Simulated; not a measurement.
# Cs2Cl6Pb, r2SCAN: a self-consistent calculation at fixed positions

Program: an electronic-structure code (development build), plane waves with its own PAW datasets. The cell is a known structure type with other elements put in, at an estimated volume. It was generated, and needn't be a real material.

## Input

Lengths are in Å, energies in eV and positions fractional. Keys for the starting density, mixing and convergence are left out.

```yaml
crystal:
  lattice:
    - [0.0, 5.048594, 5.048594]
    - [5.048594, 0.0, 5.048594]
    - [5.048594, 5.048594, 0.0]
  atoms:
    - { symbol: Cs, position: [0.25, 0.25, 0.25] }
    - { symbol: Cs, position: [0.75, 0.75, 0.75] }
    - { symbol: Cl, position: [0.76, 0.24, 0.24] }
    - { symbol: Cl, position: [0.24, 0.76, 0.24] }
    - { symbol: Cl, position: [0.24, 0.76, 0.76] }
    - { symbol: Cl, position: [0.76, 0.24, 0.76] }
    - { symbol: Cl, position: [0.24, 0.24, 0.76] }
    - { symbol: Cl, position: [0.76, 0.76, 0.24] }
    - { symbol: Pb, position: [0.0, 0.0, 0.0] }
kpoints:
  mp_grid: { grid: [3, 3, 3], shift: [0.0, 0.0, 0.0] }
magnetization:
  spin_polarized: false
scf:
  occupations: { method: fermi_dirac }
  lower_state_search: "off"
hamiltonian:
  pseudopotentials: { kind: paw }
  xc: r2scan
basis:
  ecutwfc: 500
```

## Result

- Free energy: -29807.6620 eV per cell, -3311.9624 eV per atom (its zero depends on the PAW datasets)
- Energy extrapolated to zero smearing: -29807.6620 eV per cell
- Valence electrons: 74
- k-points at the start of the run: 4
- Spin: not polarised

Electrons near each atom are the smooth valence density's integral over a sphere (radii in Å: Cs 1.40, Cl 1.28, Pb 1.40). The spheres may overlap, only waves up to 11 Å⁻¹ are summed, and the values aren't ionic charges.

| Atom | Electrons |
|---|---|
| Cs 1 | 6.70 |
| Cs 2 | 6.70 |
| Cl 3 | 6.27 |
| Cl 4 | 6.27 |
| Cl 5 | 6.27 |
| Cl 6 | 6.27 |
| Cl 7 | 6.27 |
| Cl 8 | 6.27 |
| Pb 9 | 12.22 |

Long-wave Fourier components of the smooth valence density, as its integral over the cell times exp(-iG·r), in electrons:

| h k l | d, Å | Re | Im |
|---|---|---|---|
| 0 0 1 | 5.830 | 13.6 | 0.00 |
| 0 1 0 | 5.830 | 13.6 | 0.00 |
| 1 0 0 | 5.830 | 13.6 | 0.00 |
| 1 1 1 | 5.830 | 13.6 | 0.00 |
| 0 1 1 | 5.049 | 10.1 | 0.00 |
| 1 0 1 | 5.049 | 10.1 | 0.00 |
| 1 1 0 | 5.049 | 10.1 | 0.00 |
| 1 2 1 | 3.570 | 8.06 | 0.00 |
| 2 1 1 | 3.570 | 8.06 | 0.00 |
| 0 1 -1 | 3.570 | 8.06 | 0.00 |
| 1 0 -1 | 3.570 | 8.06 | 0.00 |
| 1 1 2 | 3.570 | 8.06 | 0.00 |
| 1 -1 0 | 3.570 | 8.06 | 0.00 |
| 0 1 2 | 3.044 | 7.05 | 0.00 |

This state isn't known to be the ground state.
